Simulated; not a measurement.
# Be8B2, PBE: a self-consistent calculation at fixed positions

Program: an electronic-structure code (development build), plane waves with its own PAW datasets. The cell is strained, with displaced atoms. It was generated, and needn't be a real material.

## Input

Lengths are in Å, energies in eV and positions fractional. Keys for the starting density, mixing and convergence are left out.

```yaml
crystal:
  lattice:
    - [3.43879, -0.008031, -0.007763]
    - [-0.008031, 3.40735, -0.005699]
    - [-0.016244, -0.011925, 7.181347]
  atoms:
    - { symbol: Be, position: [0.030306, 0.996531, 0.012888] }
    - { symbol: Be, position: [0.483846, 0.474583, 0.000948] }
    - { symbol: Be, position: [0.010481, 0.531759, 0.500477] }
    - { symbol: Be, position: [0.495771, 0.954325, 0.528599] }
    - { symbol: B, position: [0.054946, 0.527687, 0.156183] }
    - { symbol: B, position: [0.439534, 0.976705, 0.844674] }
    - { symbol: Be, position: [0.967537, 0.000582, 0.324018] }
    - { symbol: Be, position: [0.487155, 0.514178, 0.31506] }
    - { symbol: Be, position: [0.50968, 0.522133, 0.732487] }
    - { symbol: Be, position: [0.016836, 0.969213, 0.712675] }
kpoints:
  mp_grid: { grid: [5, 5, 3], shift: [0.0, 0.5, 0.0] }
magnetization:
  spin_polarized: false
scf:
  occupations: { method: fermi_dirac }
  lower_state_search: "off"
hamiltonian:
  pseudopotentials: { kind: paw }
  xc: pbe
basis:
  ecutwfc: 420
```

## Result

- Free energy: -1052.4054 eV per cell, -105.2405 eV per atom (its zero depends on the PAW datasets)
- Energy extrapolated to zero smearing: -1052.3883 eV per cell
- Valence electrons: 22
- k-points at the start of the run: 38
- Spin: not polarised

Electrons near each atom are the smooth valence density's integral over a sphere (radii in Å: Be 1.31, B 1.15). The spheres may overlap, only waves up to 11 Å⁻¹ are summed, and the values aren't ionic charges.

| Atom | Electrons |
|---|---|
| Be 1 | 2.46 |
| Be 2 | 2.50 |
| Be 3 | 2.31 |
| Be 4 | 2.34 |
| B 5 | 3.02 |
| B 6 | 3.23 |
| Be 7 | 2.28 |
| Be 8 | 2.33 |
| Be 9 | 2.57 |
| Be 10 | 2.54 |

Long-wave Fourier components of the smooth valence density, as its integral over the cell times exp(-iG·r), in electrons:

| h k l | d, Å | Re | Im |
|---|---|---|---|
| 0 0 1 | 7.181 | 1.06 | 0.40 |
| 0 0 2 | 3.591 | -0.65 | 0.32 |
| 1 0 0 | 3.439 | -0.04 | -1.61 |
| 0 1 0 | 3.407 | 0.01 | 1.30 |
| 1 0 -1 | 3.107 | -0.30 | 1.71 |
| 1 0 1 | 3.096 | 0.00 | -3.37 |
| 0 1 -1 | 3.082 | 0.10 | -2.80 |
| 0 1 1 | 3.074 | -0.28 | 2.28 |
| 1 0 -2 | 2.489 | 0.12 | 1.98 |
| 1 0 2 | 2.478 | 0.08 | -1.60 |
| 0 1 -2 | 2.476 | -0.10 | -1.80 |
| 0 1 2 | 2.467 | 0.08 | 1.49 |
| 1 -1 0 | 2.426 | -0.69 | -0.07 |
| 1 1 0 | 2.415 | -0.44 | 0.00 |

This state isn't known to be the ground state.
